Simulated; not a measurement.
# MoSr2FeO6, a composed functional: a self-consistent calculation at fixed positions

Program: an electronic-structure code (development build), plane waves with its own PAW datasets. The cell is a crystal's, with a point defect. It was generated, and needn't be a real material.

## Input

Lengths are in Å, energies in eV and positions fractional. Keys for the starting density, mixing and convergence are left out.

```yaml
crystal:
  lattice:
    - [-0.024369, 5.502986, -0.103569]
    - [5.75014, -0.024369, -0.07661]
    - [2.917239, 2.812789, -4.032232]
  atoms:
    - { symbol: Mo, position: [0.761192, 0.261878, 0.495178] }
    - { symbol: Sr, position: [0.261459, 0.740473, 0.488482] }
    - { symbol: Sr, position: [0.497291, 0.501713, 0.986819] }
    - { symbol: Fe, position: [0.999056, 0.990447, 0.006204] }
    - { symbol: O, position: [0.244305, 0.235754, 0.520177] }
    - { symbol: O, position: [0.773266, 0.764571, 0.477183] }
    - { symbol: O, position: [0.237055, 0.240342, 0.010206] }
    - { symbol: O, position: [0.239847, 0.744793, 0.004906] }
    - { symbol: O, position: [0.763066, 0.771586, 0.975815] }
    - { symbol: O, position: [0.750724, 0.237878, 0.005247] }
kpoints:
  mp_grid: { grid: [4, 4, 5], shift: [0.5, 0.5, 0.5] }
magnetization:
  spin_polarized: false
scf:
  occupations: { method: fermi_dirac }
  lower_state_search: "off"
hamiltonian:
  pseudopotentials: { kind: paw }
  xc: { exchange: r2scan, correlation: pbe }
basis:
  ecutwfc: 500
```

## Result

- Free energy: -19965.7068 eV per cell, -1996.5707 eV per atom (its zero depends on the PAW datasets)
- Energy extrapolated to zero smearing: -19965.5303 eV per cell
- Valence electrons: 86
- k-points at the start of the run: 40
- Spin: not polarised

Electrons near each atom are the smooth valence density's integral over a sphere (radii in Å: Mo 1.40, Sr 1.40, Fe 1.40, O 0.95). The spheres may overlap, only waves up to 11 Å⁻¹ are summed, and the values aren't ionic charges.

| Atom | Electrons |
|---|---|
| Mo 1 | 11.71 |
| Sr 2 | 8.00 |
| Sr 3 | 9.43 |
| Fe 4 | 16.75 |
| O 5 | 5.64 |
| O 6 | 5.70 |
| O 7 | 5.68 |
| O 8 | 5.68 |
| O 9 | 5.65 |
| O 10 | 5.65 |

Long-wave Fourier components of the smooth valence density, as the integral over the cell of the density times exp(-iG·r), in electrons:

| h k l | d, Å | Re | Im |
|---|---|---|---|
| 0 1 1 | 4.705 | 8.39 | 3.29 |
| 1 0 1 | 4.591 | 6.56 | -4.59 |
| 0 1 0 | 4.584 | 7.47 | -2.61 |
| 1 0 0 | 4.432 | 8.86 | 3.34 |
| 1 -1 0 | 3.993 | 13.9 | 0.34 |
| 1 1 1 | 3.955 | 14.0 | 1.61 |
| 0 0 1 | 3.939 | 13.9 | -0.68 |
| 0 2 1 | 2.874 | 18.2 | 0.79 |
| 1 1 2 | 2.857 | 18.2 | 0.68 |
| 1 -1 1 | 2.816 | 17.9 | 1.06 |
| 1 -1 -1 | 2.792 | 17.7 | -1.04 |
| 2 0 1 | 2.750 | 17.4 | -2.36 |
| 1 1 0 | 2.729 | 17.5 | 1.18 |
| 1 2 2 | 2.445 | 4.28 | -2.64 |

This state isn't known to be the ground state. Spin polarisation was switched off, and a magnetic state may lie much lower.
